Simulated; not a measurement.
# CaAuCl, r2SCAN50: a self-consistent calculation at fixed positions

Program: an electronic-structure code (development build), plane waves with its own PAW datasets. The cell is a known structure type with other elements put in, then strained and with its atoms displaced. It was generated, and needn't be a real material.

## Input

Lengths are in Å, energies in eV and positions fractional. Keys for the starting density, mixing and convergence are left out.

```yaml
crystal:
  lattice:
    - [0.019379, 3.569137, 3.619169]
    - [3.28847, 0.1178, 3.520748]
    - [3.267702, 3.449948, 0.138568]
  atoms:
    - { symbol: Ca, position: [0.015799, 0.0066, 0.995765] }
    - { symbol: Au, position: [0.247513, 0.259569, 0.255973] }
    - { symbol: Cl, position: [0.475716, 0.474718, 0.548307] }
kpoints:
  mp_grid: { grid: [3, 3, 3], shift: [0, 0, 0] }
magnetization:
  spin_polarized: false
scf:
  occupations: { method: fermi_dirac }
hamiltonian:
  pseudopotentials: { kind: paw }
  xc: r2scan50
basis:
  ecutwfc: 500
```

## Result

The hybrid ran on the mesh above. Its free energy and density were then corrected to a 5×5×5 mesh, by adding the change that an r2SCAN run showed between the two meshes.

- Free energy: -16064.7308 eV per cell, -5354.9103 eV per atom (its zero depends on the PAW datasets)
- Valence electrons: 36
- k-points at the start of the run: 14
- Spin: not polarised

Electrons near each atom are the smooth valence density's integral over a sphere (radii in Å: Ca 1.40, Au 1.40, Cl 1.28). The spheres may overlap, only waves up to 11 Å⁻¹ are summed, and the values aren't ionic charges.

| Atom | Electrons |
|---|---|
| Ca 1 | 8.31 |
| Au 2 | 18.01 |
| Cl 3 | 6.24 |

Long-wave Fourier components of the smooth valence density, as its integral over the cell times exp(-iG·r), in electrons:

| h k l | d, Å | Re | Im |
|---|---|---|---|
| 1 1 1 | 4.028 | 3.10 | 13.7 |
| 1 0 0 | 3.997 | 2.24 | -15.9 |
| 0 1 0 | 3.857 | 1.11 | -15.2 |
| 0 0 1 | 3.825 | 1.49 | -12.6 |
| 1 1 0 | 3.494 | -3.11 | 0.98 |
| 1 0 1 | 3.445 | -2.90 | -0.76 |
| 0 1 1 | 3.268 | -2.76 | 0.67 |
| 2 1 1 | 2.541 | 17.3 | -1.26 |
| 1 2 1 | 2.401 | 16.0 | -1.66 |
| 0 1 -1 | 2.374 | 15.6 | 0.52 |
| 1 0 -1 | 2.373 | 15.6 | 0.95 |
| 1 -1 0 | 2.372 | 15.9 | 0.44 |
| 1 1 2 | 2.370 | 15.7 | -2.17 |
| 2 2 1 | 2.138 | 1.22 | -9.33 |

This state isn't known to be the ground state.
